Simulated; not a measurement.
# AgLa2Sb4, a composed functional: a self-consistent calculation at fixed positions

Program: an electronic-structure code (development build), plane waves with its own PAW datasets. The cell is a crystal's, with a point defect. It was generated, and needn't be a real material.

## Input

Lengths are in Å, energies in eV and positions fractional. Keys for the starting density, mixing and convergence are left out.

```yaml
crystal:
  lattice:
    - [4.385884, -0.112972, -0.069089]
    - [-0.112972, 4.287646, 0.243318]
    - [-0.170971, 0.602127, 11.28886]
  atoms:
    - { symbol: Ag, position: [0.741437, 0.248834, 0.999362] }
    - { symbol: La, position: [0.247304, 0.249373, 0.769745] }
    - { symbol: La, position: [0.747235, 0.760859, 0.23899] }
    - { symbol: Sb, position: [0.247416, 0.251791, 0.324976] }
    - { symbol: Sb, position: [0.74978, 0.751057, 0.675095] }
    - { symbol: Sb, position: [0.752682, 0.260283, 0.502184] }
    - { symbol: Sb, position: [0.251712, 0.759078, 0.497745] }
kpoints:
  mp_grid: { grid: [4, 4, 2], shift: [0.0, 0.5, 0.5] }
magnetization:
  spin_polarized: false
scf:
  occupations: { method: gaussian, width: 0.1136 }
  lower_state_search: "off"
hamiltonian:
  pseudopotentials: { kind: paw }
  xc: { exchange: pbe, correlation: none }
basis:
  ecutwfc: 420
```

## Result

- Free energy: -45486.8763 eV per cell, -6498.1252 eV per atom (its zero depends on the PAW datasets)
- Energy extrapolated to zero smearing: -45486.8597 eV per cell
- Valence electrons: 101
- k-points at the start of the run: 16
- Spin: not polarised

Electrons near each atom are the smooth valence density's integral over a sphere (radii in Å: Ag 1.40, La 1.40, Sb 1.40). The spheres may overlap, only waves up to 11 Å⁻¹ are summed, and the values aren't ionic charges.

| Atom | Electrons |
|---|---|
| Ag 1 | 17.95 |
| La 2 | 8.21 |
| La 3 | 8.23 |
| Sb 4 | 13.39 |
| Sb 5 | 13.37 |
| Sb 6 | 13.26 |
| Sb 7 | 13.28 |

Long-wave Fourier components of the smooth valence density, as its integral over the cell times exp(-iG·r), in electrons:

| h k l | d, Å | Re | Im |
|---|---|---|---|
| 0 0 1 | 11.233 | -21.3 | 0.01 |
| 0 0 2 | 5.617 | 11.5 | 1.00 |
| 1 0 0 | 4.380 | -0.59 | 15.6 |
| 0 1 0 | 4.265 | 0.39 | -15.4 |
| 0 1 1 | 4.139 | -7.06 | -15.8 |
| 1 0 -1 | 4.118 | 7.13 | 14.8 |
| 1 0 1 | 4.045 | -9.09 | 14.8 |
| 0 1 -1 | 3.851 | 7.78 | -14.8 |
| 0 0 3 | 3.744 | 11.5 | 0.37 |
| 0 1 2 | 3.590 | 17.5 | -14.4 |
| 1 0 -2 | 3.499 | -19.1 | 13.7 |
| 1 0 2 | 3.410 | 17.2 | 13.8 |
| 0 1 -2 | 3.232 | -16.6 | -13.2 |
| 1 -1 0 | 3.134 | -4.37 | -0.70 |

This state isn't known to be the ground state.
